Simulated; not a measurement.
# SnYbNi2, PBE: a self-consistent calculation at fixed positions

Program: an electronic-structure code (development build), plane waves with its own PAW datasets. The cell is a known structure type with other elements put in, at an estimated volume, with no exact symmetry. It was generated, and needn't be a real material.

## Input

Lengths are in Å, energies in eV and positions fractional. Keys for the starting density, mixing and convergence are left out.

```yaml
crystal:
  lattice:
    - [0.082751, 3.172268, 3.242997]
    - [3.345484, -0.02625, 3.351998]
    - [3.279105, 3.21489, 0.04013]
  atoms:
    - { symbol: Sn, position: [0.033013, 0.985361, 0.003646] }
    - { symbol: Yb, position: [0.502893, 0.467451, 0.543588] }
    - { symbol: Ni, position: [0.299125, 0.240259, 0.223142], spin: 1.16, spin_axis: [0.0, 0.0, 1.0] }
    - { symbol: Ni, position: [0.779494, 0.766326, 0.703323], spin: 1.16, spin_axis: [0.86603, 0.0, -0.5] }
kpoints:
  mp_grid: { grid: [5, 5, 5], shift: [0.5, 0.5, 0.5] }
magnetization:
  noncollinear: true
  spin_orbit: false
scf:
  occupations: { method: fermi_dirac }
hamiltonian:
  pseudopotentials: { kind: paw }
  xc: pbe
basis:
  ecutwfc: 420
```

## Result

The moments were held by a constraint that the input above leaves out: spin_locking {"lock_directions": true}.

- Free energy: -31499.7417 eV per cell, -7874.9354 eV per atom (its zero depends on the PAW datasets)
- Energy extrapolated to zero smearing: -31499.6356 eV per cell
- Valence electrons: 74
- k-points at the start of the run: 63
- Spin: spinor wavefunctions, with every site's spin moment under 0.01 μB

Electrons near each atom are the smooth valence density's integral over a sphere (radii in Å: Sn 1.40, Yb 1.40, Ni 1.38). The spheres may overlap, only waves up to 11 Å⁻¹ are summed, and the values aren't ionic charges.

| Atom | Electrons |
|---|---|
| Sn 1 | 12.36 |
| Yb 2 | 22.24 |
| Ni 3 | 17.55 |
| Ni 4 | 17.56 |

Long-wave Fourier components of the smooth valence density, as its integral over the cell times exp(-iG·r), in electrons:

| h k l | d, Å | Re | Im |
|---|---|---|---|
| 0 1 0 | 3.830 | -6.02 | -2.94 |
| 1 1 1 | 3.789 | -7.57 | 0.23 |
| 0 0 1 | 3.730 | -9.91 | 4.35 |
| 1 0 0 | 3.664 | -10.7 | -1.19 |
| 1 1 0 | 3.274 | -1.71 | 9.74 |
| 0 1 1 | 3.268 | -1.81 | -6.54 |
| 1 0 1 | 3.206 | -3.20 | -6.46 |
| 1 2 1 | 2.368 | 43.9 | -0.04 |
| 0 1 -1 | 2.316 | 40.7 | 1.18 |
| 1 1 2 | 2.295 | 41.5 | -1.27 |
| 1 -1 0 | 2.282 | 41.4 | -9.94 |
| 2 1 1 | 2.267 | 41.1 | -9.90 |
| 1 0 -1 | 2.262 | 39.3 | -8.36 |
| 1 2 0 | 2.006 | -7.83 | -4.04 |
